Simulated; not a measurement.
# Co4C4O12, PBE +U: a self-consistent calculation at fixed positions

Program: an electronic-structure code (development build), plane waves with its own PAW datasets. The cell is a known structure type with other elements put in, at an estimated volume. It was generated, and needn't be a real material.

## Input

Lengths are in Å, energies in eV and positions fractional. Keys for the starting density, mixing and convergence are left out.

```yaml
crystal:
  lattice:
    - [9.16387606, 0.0, 0.0]
    - [-2.29096902, 3.96807495, 0.0]
    - [0.0, -2.64537966, 4.9340363]
  atoms:
    - { symbol: Co, position: [0.0, 0.0, 0.0], spin: 3.0 }
    - { symbol: Co, position: [0.5, 0.0, 0.0], spin: 3.0 }
    - { symbol: Co, position: [0.25, 0.0, 0.5], spin: -3.0 }
    - { symbol: Co, position: [0.75, 0.0, 0.5], spin: -3.0 }
    - { symbol: C, position: [0.125, 0.5, 0.75] }
    - { symbol: C, position: [0.625, 0.5, 0.75] }
    - { symbol: C, position: [0.375, 0.5, 0.25] }
    - { symbol: C, position: [0.875, 0.5, 0.25] }
    - { symbol: O, position: [0.264, 0.5, 0.75] }
    - { symbol: O, position: [0.764, 0.5, 0.75] }
    - { symbol: O, position: [0.125, 0.778, 0.75] }
    - { symbol: O, position: [0.625, 0.778, 0.75] }
    - { symbol: O, position: [0.486, 0.222, 0.75] }
    - { symbol: O, position: [0.986, 0.222, 0.75] }
    - { symbol: O, position: [0.236, 0.5, 0.25] }
    - { symbol: O, position: [0.736, 0.5, 0.25] }
    - { symbol: O, position: [0.375, 0.222, 0.25] }
    - { symbol: O, position: [0.875, 0.222, 0.25] }
    - { symbol: O, position: [0.014, 0.778, 0.25] }
    - { symbol: O, position: [0.514, 0.778, 0.25] }
kpoints:
  mp_grid: { grid: [3, 5, 4], shift: [0.0, 0.5, 0.0] }
magnetization:
  spin_polarized: true
scf:
  occupations: { method: fermi_dirac, width: 0.1291 }
hamiltonian:
  pseudopotentials: { kind: paw }
  xc: pbe
  hubbard:
    projectors: all-electron-ortho-atomic
    sites: [{ species: Co, l: d, u_eff: 2.91 }]
basis:
  ecutwfc: 420
```

## Result

- Free energy: -28307.2314 eV per cell, -1415.3616 eV per atom (its zero depends on the PAW datasets)
- Energy extrapolated to zero smearing: -28307.2313 eV per cell
- Valence electrons: 156
- k-points at the start of the run: 31
- Spin: collinear
- Total spin moment of the cell: about 0.0 μB

Electrons near each atom are the smooth valence density's integral over a sphere (radii in Å: Co 1.39, C 1.06, O 0.95). The spheres may overlap, only waves up to 11 Å⁻¹ are summed, and the values aren't ionic charges. The spin moments are the program's own, from other spheres that don't overlap.

| Atom | Electrons | Spin moment, μB |
|---|---|---|
| Co 1 | 16.49 | 2.56 |
| Co 2 | 16.49 | 2.56 |
| Co 3 | 16.49 | -2.56 |
| Co 4 | 16.49 | -2.56 |
| C 5 | 6.11 | 0.00 |
| C 6 | 6.11 | 0.00 |
| C 7 | 6.11 | 0.00 |
| C 8 | 6.11 | 0.00 |
| O 9 | 6.03 | 0.00 |
| O 10 | 6.03 | 0.00 |
| O 11 | 6.03 | 0.00 |
| O 12 | 6.03 | 0.00 |
| O 13 | 6.03 | 0.00 |
| O 14 | 6.03 | 0.00 |
| O 15 | 6.03 | 0.00 |
| O 16 | 6.03 | 0.00 |
| O 17 | 6.03 | 0.00 |
| O 18 | 6.03 | 0.00 |
| O 19 | 6.03 | 0.00 |
| O 20 | 6.03 | 0.00 |

Long-wave Fourier components of the smooth valence density, as its integral over the cell times exp(-iG·r), in electrons:

| h k l | d, Å | Re | Im |
|---|---|---|---|
| 0 1 0 | 3.497 | 31.3 | 0.00 |
| 2 -1 1 | 3.497 | 31.3 | 0.00 |
| 2 0 -1 | 3.497 | 31.3 | 0.00 |
| 2 -1 -1 | 2.706 | 65.0 | 0.00 |
| 2 0 1 | 2.706 | 65.0 | 0.00 |
| 0 1 -2 | 2.706 | 65.0 | 0.00 |
| 0 0 2 | 2.467 | -7.80 | 0.00 |
| 2 -2 1 | 2.291 | 29.4 | 0.00 |
| 2 1 -1 | 2.291 | 29.4 | 0.00 |
| 4 -1 0 | 2.291 | 29.4 | 0.00 |
| 2 -2 0 | 2.078 | -29.5 | 0.00 |
| 2 1 0 | 2.078 | 29.5 | 0.00 |
| 4 -1 -1 | 2.078 | 29.5 | 0.00 |
| 4 -1 1 | 2.078 | -29.5 | 0.00 |

This state isn't known to be the ground state.
